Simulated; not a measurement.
# Pd3YbB, PBE: a self-consistent calculation at fixed positions

Program: an electronic-structure code (development build), plane waves with its own PAW datasets. The cell is disordered. It was generated, and needn't be a real material.

## Input

Lengths are in Å, energies in eV and positions fractional. Keys for the starting density, mixing and convergence are left out.

```yaml
crystal:
  lattice:
    - [3.80662, -0.533337, -0.107628]
    - [-0.242438, 4.512774, 0.284662]
    - [0.859709, 0.01143, 4.252165]
  atoms:
    - { symbol: Pd, position: [0.979165, 0.178964, 0.329378] }
    - { symbol: Pd, position: [0.041043, 0.693525, 0.953501] }
    - { symbol: Pd, position: [0.520059, 0.54382, 0.375219] }
    - { symbol: Yb, position: [0.563632, 0.192874, 0.887583] }
    - { symbol: B, position: [0.409764, 0.980403, 0.422931] }
kpoints:
  mp_grid: { grid: [5, 4, 4], shift: [0.0, 0.0, 0.0] }
magnetization:
  spin_polarized: false
scf:
  occupations: { method: fermi_dirac }
  lower_state_search: "off"
hamiltonian:
  pseudopotentials: { kind: paw }
  xc: pbe
basis:
  ecutwfc: 420
```

## Result

- Free energy: -34869.0991 eV per cell, -6973.8198 eV per atom (its zero depends on the PAW datasets)
- Energy extrapolated to zero smearing: -34869.0211 eV per cell
- Valence electrons: 81
- k-points at the start of the run: 42
- Spin: not polarised

Electrons near each atom are the smooth valence density's integral over a sphere (radii in Å: Pd 1.40, Yb 1.40, B 1.15). The spheres may overlap, only waves up to 11 Å⁻¹ are summed, and the values aren't ionic charges.

| Atom | Electrons |
|---|---|
| Pd 1 | 17.82 |
| Pd 2 | 17.43 |
| Pd 3 | 17.69 |
| Yb 4 | 22.52 |
| B 5 | 2.94 |

Long-wave Fourier components of the smooth valence density, as its integral over the cell times exp(-iG·r), in electrons:

| h k l | d, Å | Re | Im |
|---|---|---|---|
| 0 1 0 | 4.426 | -3.83 | -13.7 |
| 0 0 1 | 4.259 | 9.73 | -6.92 |
| 1 0 0 | 3.710 | -5.47 | 6.18 |
| 0 1 1 | 3.215 | 4.77 | 7.26 |
| 1 -1 0 | 3.183 | -4.28 | -9.61 |
| 1 0 1 | 3.091 | 1.82 | -7.24 |
| 0 1 -1 | 2.941 | 4.86 | -4.05 |
| 1 -1 1 | 2.671 | -2.51 | -40.4 |
| 1 1 0 | 2.593 | 13.8 | 12.0 |
| 1 0 -1 | 2.575 | 3.24 | 8.22 |
| 1 -1 -1 | 2.443 | -38.0 | -3.52 |
| 1 1 1 | 2.416 | -30.1 | 16.3 |
| 0 2 0 | 2.213 | -13.8 | -25.2 |
| 0 0 2 | 2.130 | 4.75 | 32.1 |

This state isn't known to be the ground state.
